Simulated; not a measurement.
# MoPt2, PBE0: a self-consistent calculation at fixed positions

Program: an electronic-structure code (development build), plane waves with its own PAW datasets. The cell matches entry 1538693 of the Crystallography Open Database, at 1.030 times its volume per atom.

## Input

Lengths are in Å, energies in eV and positions fractional. Keys for the starting density, mixing and convergence are left out.

```yaml
crystal:
  lattice:
    - [0.0, 0.0, 3.953797]
    - [2.775232, 0.0, 0.0]
    - [1.387616, 4.159818, -1.976898]
  atoms:
    - { symbol: Mo, position: [0.0, 0.0, 0.0] }
    - { symbol: Pt, position: [0.353, 0.647, 0.706] }
    - { symbol: Pt, position: [0.647, 0.353, 0.294] }
kpoints:
  mp_grid: { grid: [3, 4, 3], shift: [0, 0, 0] }
magnetization:
  spin_polarized: false
scf:
  occupations: { method: fermi_dirac, width: 0.0964 }
hamiltonian:
  pseudopotentials: { kind: paw }
  xc: pbe0
basis:
  ecutwfc: 420
```

## Result

The hybrid ran on the mesh above. Its free energy and density were then corrected to a 5×7×4 mesh, by adding the change that a PBE run showed between the two meshes.

- Free energy: -30002.8630 eV per cell, -10000.9543 eV per atom (its zero depends on the PAW datasets)
- Valence electrons: 50
- k-points at the start of the run: 14
- Spin: not polarised

Electrons near each atom are the smooth valence density's integral over a sphere (radii in Å: Mo 1.40, Pt 1.40). The spheres may overlap, only waves up to 11 Å⁻¹ are summed, and the values aren't ionic charges.

| Atom | Electrons |
|---|---|
| Mo 1 | 12.73 |
| Pt 2 | 17.29 |
| Pt 3 | 17.29 |

Long-wave Fourier components of the smooth valence density, as its integral over the cell times exp(-iG·r), in electrons:

| h k l | d, Å | Re | Im |
|---|---|---|---|
| 0 0 1 | 4.160 | 2.56 | 0.00 |
| 1 0 0 | 3.571 | -6.08 | 0.00 |
| 1 0 -1 | 3.571 | -6.08 | 0.00 |
| 0 1 0 | 2.633 | -4.94 | 0.00 |
| 0 1 1 | 2.633 | -4.93 | 0.00 |
| 1 1 0 | 2.272 | 20.8 | 0.00 |
| 1 -1 -1 | 2.272 | 20.8 | 0.00 |
| 1 0 1 | 2.270 | 19.8 | 0.00 |
| 1 0 -2 | 2.270 | 19.8 | 0.00 |
| 0 0 2 | 2.080 | -6.99 | 0.00 |
| 1 -1 0 | 1.994 | 0.80 | 0.00 |
| 1 -1 -2 | 1.994 | 0.81 | 0.00 |
| 1 1 1 | 1.994 | 0.81 | 0.00 |
| 1 1 -1 | 1.994 | 0.80 | 0.00 |

This state isn't known to be the ground state.
